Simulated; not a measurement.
# IrSe, r2SCAN: a self-consistent calculation at fixed positions

Program: an electronic-structure code (development build), plane waves with its own PAW datasets. The cell is a known structure type with other elements put in, at an estimated volume. It was generated, and needn't be a real material.

## Input

Lengths are in Å, energies in eV and positions fractional. Keys for the starting density, mixing and convergence are left out.

```yaml
crystal:
  lattice:
    - [0.0, 2.805974, 2.805974]
    - [2.805974, 0.0, 2.805974]
    - [2.805974, 2.805974, 0.0]
  atoms:
    - { symbol: Ir, position: [0.0, 0.0, 0.0] }
    - { symbol: Se, position: [0.5, 0.5, 0.5] }
kpoints:
  mp_grid: { grid: [6, 6, 6], shift: [0.0, 0.0, 0.0] }
magnetization:
  spin_polarized: false
scf:
  occupations: { method: cold, width: 0.1126 }
  lower_state_search: "off"
hamiltonian:
  pseudopotentials: { kind: paw }
  xc: r2scan
basis:
  ecutwfc: 500
```

## Result

- Free energy: -17425.0978 eV per cell, -8712.5489 eV per atom (its zero depends on the PAW datasets)
- Energy extrapolated to zero smearing: -17425.0973 eV per cell
- Valence electrons: 33
- k-points at the start of the run: 16
- Spin: not polarised

Electrons near each atom are the smooth valence density's integral over a sphere (radii in Å: Ir 1.40, Se 1.40). The spheres may overlap, only waves up to 11 Å⁻¹ are summed, and the values aren't ionic charges.

| Atom | Electrons |
|---|---|
| Ir 1 | 15.58 |
| Se 2 | 14.83 |

Long-wave Fourier components of the smooth valence density, as its integral over the cell times exp(-iG·r), in electrons:

| h k l | d, Å | Re | Im |
|---|---|---|---|
| 0 0 1 | 3.240 | -0.64 | 0.00 |
| 0 1 0 | 3.240 | -0.64 | 0.00 |
| 1 0 0 | 3.240 | -0.64 | 0.00 |
| 1 1 1 | 3.240 | -0.64 | 0.00 |
| 0 1 1 | 2.806 | 19.6 | 0.00 |
| 1 0 1 | 2.806 | 19.6 | 0.00 |
| 1 1 0 | 2.806 | 19.6 | 0.00 |
| 0 1 -1 | 1.984 | 13.4 | 0.00 |
| 1 0 -1 | 1.984 | 13.4 | 0.00 |
| 1 1 2 | 1.984 | 13.4 | 0.00 |
| 1 2 1 | 1.984 | 13.4 | 0.00 |
| 1 -1 0 | 1.984 | 13.4 | 0.00 |
| 2 1 1 | 1.984 | 13.4 | 0.00 |
| 0 1 2 | 1.692 | -2.46 | 0.00 |

This state isn't known to be the ground state.
